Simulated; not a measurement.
# Sc3BrB, a composed functional: a self-consistent calculation at fixed positions

Program: an electronic-structure code (development build), plane waves with its own PAW datasets. The cell is a known structure type with other elements put in, at an estimated volume. It was generated, and needn't be a real material.

## Input

Lengths are in Å, energies in eV and positions fractional. Keys for the starting density, mixing and convergence are left out.

```yaml
crystal:
  lattice:
    - [4.653848, 0.0, 0.0]
    - [0.0, 4.653848, 0.0]
    - [0.0, 0.0, 4.653848]
  atoms:
    - { symbol: Sc, position: [0.0, 0.5, 0.5] }
    - { symbol: Sc, position: [0.5, 0.0, 0.5] }
    - { symbol: Sc, position: [0.5, 0.5, 0.0] }
    - { symbol: Br, position: [0.0, 0.0, 0.0] }
    - { symbol: B, position: [0.5, 0.5, 0.5] }
kpoints:
  mp_grid: { grid: [2, 2, 2], shift: [0, 0, 0] }
magnetization:
  spin_polarized: false
scf:
  occupations: { method: fermi_dirac }
hamiltonian:
  pseudopotentials: { kind: paw }
  xc: { exchange: pbe, correlation: pbe, exx: { coeff: 0.098 } }
basis:
  ecutwfc: 420
```

## Result

The hybrid ran on the mesh above. Its free energy and density were then corrected to a 4×4×4 mesh, by adding the change that a PBE run showed between the two meshes.

- Free energy: -9348.6427 eV per cell, -1869.7285 eV per atom (its zero depends on the PAW datasets)
- Valence electrons: 43
- k-points at the start of the run: 4
- Spin: not polarised

Electrons near each atom are the smooth valence density's integral over a sphere (radii in Å: Sc 1.40, Br 1.40, B 1.15). The spheres may overlap, only waves up to 11 Å⁻¹ are summed, and the values aren't ionic charges.

| Atom | Electrons |
|---|---|
| Sc 1 | 9.61 |
| Sc 2 | 9.61 |
| Sc 3 | 9.61 |
| Br 4 | 6.02 |
| B 5 | 2.94 |

Long-wave Fourier components of the smooth valence density, as its integral over the cell times exp(-iG·r), in electrons:

| h k l | d, Å | Re | Im |
|---|---|---|---|
| 0 0 1 | 4.654 | -6.10 | 0.00 |
| 0 1 0 | 4.654 | -6.10 | 0.00 |
| 1 0 0 | 4.654 | -6.10 | 0.00 |
| 0 1 1 | 3.291 | -1.66 | 0.00 |
| 0 1 -1 | 3.291 | -1.66 | 0.00 |
| 1 0 1 | 3.291 | -1.66 | 0.00 |
| 1 0 -1 | 3.291 | -1.66 | 0.00 |
| 1 1 0 | 3.291 | -1.66 | 0.00 |
| 1 -1 0 | 3.291 | -1.66 | 0.00 |
| 1 1 1 | 2.687 | 18.2 | 0.00 |
| 1 1 -1 | 2.687 | 18.2 | 0.00 |
| 1 -1 1 | 2.687 | 18.2 | 0.00 |
| 1 -1 -1 | 2.687 | 18.2 | 0.00 |
| 0 0 2 | 2.327 | 17.1 | 0.00 |

This state isn't known to be the ground state.
